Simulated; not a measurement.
# NC2SnH9, a composed functional: a self-consistent calculation at fixed positions

Program: an electronic-structure code (development build), plane waves with its own PAW datasets. The system is an isolated atom, molecule or cluster in a periodic box.

## Input

Lengths are in Å, energies in eV and positions fractional. Keys for the starting density, mixing and convergence are left out.

```yaml
crystal:
  lattice:
    - [12.458892, 0.0, 0.0]
    - [0.0, 13.014068, 0.0]
    - [0.0, 0.0, 12.972703]
  atoms:
    - { symbol: "N", position: [0.521816256, 0.556544812, 0.345372192] }
    - { symbol: C, position: [0.461505835, 0.595591975, 0.438098654] }
    - { symbol: Sn, position: [0.455310301, 0.495484272, 0.558148738] }
    - { symbol: C, position: [0.592252205, 0.395151441, 0.55105258] }
    - { symbol: H, position: [0.485995864, 0.48875656, 0.328176478] }
    - { symbol: H, position: [0.597023415, 0.540352368, 0.376057407] }
    - { symbol: H, position: [0.382758542, 0.615105755, 0.411211257] }
    - { symbol: H, position: [0.499819296, 0.672866619, 0.460507213] }
    - { symbol: H, position: [0.462610105, 0.559924691, 0.671823522] }
    - { symbol: H, position: [0.341710639, 0.421552903, 0.552771773] }
    - { symbol: H, position: [0.614650783, 0.369945662, 0.63223877] }
    - { symbol: H, position: [0.571892736, 0.327133381, 0.5071911] }
    - { symbol: H, position: [0.658289361, 0.430294262, 0.51778393] }
kpoints:
  mp_grid: { grid: [1, 1, 1], shift: [0.0, 0.0, 0.0] }
magnetization:
  spin_polarized: false
scf:
  occupations: { method: fermi_dirac }
  lower_state_search: "off"
hamiltonian:
  pseudopotentials: { kind: paw }
  xc: { exchange: rpw86, correlation: pbe }
basis:
  ecutwfc: 420
```

## Result

- Free energy: -7115.6762 eV per cell, -547.3597 eV per atom (its zero depends on the PAW datasets)
- Energy extrapolated to zero smearing: -7115.6762 eV per cell
- Valence electrons: 36
- k-points at the start of the run: 1
- Spin: not polarised

Electrons near each atom are the smooth valence density's integral over a sphere (radii in Å: N 1.02, C 1.06, Sn 1.40, H 0.66). The spheres may overlap, only waves up to 11 Å⁻¹ are summed, and the values aren't ionic charges.

| Atom | Electrons |
|---|---|
| N 1 | 5.38 |
| C 2 | 4.49 |
| Sn 3 | 12.73 |
| C 4 | 4.45 |
| H 5 | 0.98 |
| H 6 | 0.94 |
| H 7 | 0.91 |
| H 8 | 0.81 |
| H 9 | 0.68 |
| H 10 | 0.67 |
| H 11 | 0.82 |
| H 12 | 0.88 |
| H 13 | 0.95 |

Long-wave Fourier components of the smooth valence density, as its integral over the cell times exp(-iG·r), in electrons:

| h k l | d, Å | Re | Im |
|---|---|---|---|
| 0 1 0 | 13.014 | -31.2 | 0.79 |
| 0 0 1 | 12.973 | -29.5 | 0.31 |
| 1 0 0 | 12.459 | -31.9 | -1.23 |
| 0 1 1 | 9.188 | 29.6 | -0.25 |
| 0 1 -1 | 9.188 | 21.2 | 0.62 |
| 1 1 0 | 9.000 | 30.4 | 0.16 |
| 1 -1 0 | 9.000 | 25.2 | 3.29 |
| 1 0 1 | 8.986 | 26.7 | 1.56 |
| 1 0 -1 | 8.986 | 25.2 | 1.11 |
| 1 1 1 | 7.394 | -29.5 | -0.63 |
| 1 1 -1 | 7.394 | -20.1 | -1.75 |
| 1 -1 1 | 7.394 | -17.6 | -2.89 |
| 1 -1 -1 | 7.394 | -22.7 | -1.75 |
| 0 2 0 | 6.507 | 20.2 | -1.73 |

This state isn't known to be the ground state.
